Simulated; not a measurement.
# Pd2Ce, PBE +U with spin-orbit coupling: a self-consistent calculation at fixed positions

Program: an electronic-structure code (development build), plane waves with its own PAW datasets. The cell is strained, with displaced atoms. It was generated, and needn't be a real material.

## Input

Lengths are in Å, energies in eV and positions fractional. Keys for the starting density, mixing and convergence are left out.

```yaml
crystal:
  lattice:
    - [0.033644, 4.039092, 0.041657]
    - [4.291971, 0.033644, -0.05193]
    - [2.224577, 1.986817, -4.990195]
  atoms:
    - { symbol: Pd, position: [0.782645, 0.271414, 0.526098] }
    - { symbol: Pd, position: [0.206781, 0.728334, 0.504825] }
    - { symbol: Ce, position: [0.962186, 0.04481, 0.067902] }
kpoints:
  mp_grid: { grid: [5, 5, 4], shift: [0.0, 0.5, 0.0] }
magnetization:
  noncollinear: true
  spin_orbit: true
scf:
  occupations: { method: fermi_dirac }
hamiltonian:
  pseudopotentials: { kind: paw_fr }
  xc: pbe
  hubbard:
    projectors: all-electron-ortho-atomic
    sites: [{ species: Ce, l: f, u: 2.74, j: 0.75 }]
basis:
  ecutwfc: 420
```

## Result

- Free energy: -20530.8953 eV per cell, -6843.6318 eV per atom (its zero depends on the PAW datasets)
- Energy extrapolated to zero smearing: -20530.7872 eV per cell
- Valence electrons: 48
- k-points at the start of the run: 51
- Spin: spinor wavefunctions, with every site's spin moment under 0.01 μB

Electrons near each atom are the smooth valence density's integral over a sphere (radii in Å: Pd 1.40, Ce 1.40). The spheres may overlap, only waves up to 11 Å⁻¹ are summed, and the values aren't ionic charges.

| Atom | Electrons |
|---|---|
| Pd 1 | 17.14 |
| Pd 2 | 17.17 |
| Ce 3 | 9.21 |

Eigenvalues of the Hubbard occupation matrices (spin and orbital together):

- Ce 3 4f: 0.01 0.01 0.01 0.01 0.01 0.01 0.02 0.02 0.03 0.03 0.04 0.04 0.44 0.44

Long-wave Fourier components of the smooth valence density, as its integral over the cell times exp(-iG·r), in electrons:

| h k l | d, Å | Re | Im |
|---|---|---|---|
| 0 0 1 | 4.983 | -23.1 | -0.41 |
| 0 1 1 | 3.977 | 10.6 | -4.81 |
| 0 1 0 | 3.906 | 2.51 | -1.78 |
| 1 0 0 | 3.770 | 12.4 | 1.68 |
| 1 0 1 | 3.716 | -2.11 | -0.65 |
| 1 1 1 | 2.965 | -16.7 | -0.77 |
| 1 -1 0 | 2.917 | -18.7 | 1.47 |
| 0 1 2 | 2.659 | -3.93 | -2.25 |
| 0 1 -1 | 2.596 | 4.79 | 0.65 |
| 1 0 -1 | 2.592 | -0.72 | 1.70 |
| 1 -1 -1 | 2.553 | 21.9 | 5.33 |
| 1 1 2 | 2.550 | 19.4 | -5.39 |
| 1 1 0 | 2.546 | 22.0 | 0.41 |
| 1 0 2 | 2.540 | 9.85 | -3.04 |

A later search on this cell and these settings reached a state 279 meV per atom lower, so the state above isn't the ground state. An open f shell has many self-consistent states, and a run often ends in a higher one.
